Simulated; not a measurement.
# Nd4Rh4Sn4, PBE: a self-consistent calculation at fixed positions

Program: an electronic-structure code (development build), plane waves with its own PAW datasets. The cell is disordered. It was generated, and needn't be a real material.

## Input

Lengths are in Å, energies in eV and positions fractional. Keys for the starting density, mixing and convergence are left out.

```yaml
crystal:
  lattice:
    - [6.505713, -1.309944, -1.986078]
    - [-0.209342, 7.256251, -0.729115]
    - [1.289217, -1.574152, 6.796307]
  atoms:
    - { symbol: Nd, position: [0.386244, 0.520045, 0.479606] }
    - { symbol: Nd, position: [0.51923, 0.677766, 0.079758] }
    - { symbol: Nd, position: [0.766831, 0.938528, 0.70977] }
    - { symbol: Nd, position: [0.090799, 0.84832, 0.20189] }
    - { symbol: Rh, position: [0.870042, 0.514756, 0.351496] }
    - { symbol: Rh, position: [0.484835, 0.2421, 0.076745] }
    - { symbol: Rh, position: [0.393386, 0.18352, 0.671259] }
    - { symbol: Rh, position: [0.746133, 0.467828, 0.73613] }
    - { symbol: Sn, position: [0.115848, 0.363927, 0.997076] }
    - { symbol: Sn, position: [0.777539, 0.106441, 0.234085] }
    - { symbol: Sn, position: [0.030212, 0.26471, 0.586731] }
    - { symbol: Sn, position: [0.291593, 0.870285, 0.823311] }
kpoints:
  mp_grid: { grid: [3, 3, 3], shift: [0.5, 0.5, 0.5] }
magnetization:
  spin_polarized: false
scf:
  occupations: { method: fermi_dirac }
  lower_state_search: "off"
hamiltonian:
  pseudopotentials: { kind: paw }
  xc: pbe
basis:
  ecutwfc: 420
```

## Result

- Free energy: -79027.0896 eV per cell, -6585.5908 eV per atom (its zero depends on the PAW datasets)
- Energy extrapolated to zero smearing: -79025.7842 eV per cell
- Valence electrons: 180
- k-points at the start of the run: 14
- Spin: not polarised

Electrons near each atom are the smooth valence density's integral over a sphere (radii in Å: Nd 1.40, Rh 1.40, Sn 1.40). The spheres may overlap, only waves up to 11 Å⁻¹ are summed, and the values aren't ionic charges.

| Atom | Electrons |
|---|---|
| Nd 1 | 11.52 |
| Nd 2 | 11.55 |
| Nd 3 | 11.44 |
| Nd 4 | 11.49 |
| Rh 5 | 15.94 |
| Rh 6 | 16.05 |
| Rh 7 | 16.00 |
| Rh 8 | 15.95 |
| Sn 9 | 12.22 |
| Sn 10 | 12.34 |
| Sn 11 | 12.44 |
| Sn 12 | 12.31 |

Long-wave Fourier components of the smooth valence density, as its integral over the cell times exp(-iG·r), in electrons:

| h k l | d, Å | Re | Im |
|---|---|---|---|
| 1 0 0 | 6.747 | -6.46 | 4.39 |
| 0 1 0 | 6.742 | -13.8 | -25.5 |
| 0 0 1 | 6.659 | 3.54 | 7.87 |
| 0 1 -1 | 5.831 | 1.66 | -1.26 |
| 1 -1 0 | 5.394 | -3.24 | -11.6 |
| 1 0 -1 | 5.085 | -22.2 | 1.22 |
| 1 -1 1 | 4.583 | 1.63 | 1.97 |
| 1 0 1 | 4.456 | -5.75 | -20.8 |
| 1 1 0 | 4.321 | -4.12 | -7.01 |
| 1 1 -1 | 4.258 | -14.6 | 21.2 |
| 0 1 1 | 4.093 | 18.0 | 10.4 |
| 1 -1 -1 | 3.886 | -9.40 | -6.99 |
| 0 2 -1 | 3.529 | -3.43 | 10.7 |
| 0 1 -2 | 3.494 | 0.51 | 3.47 |

This state isn't known to be the ground state.
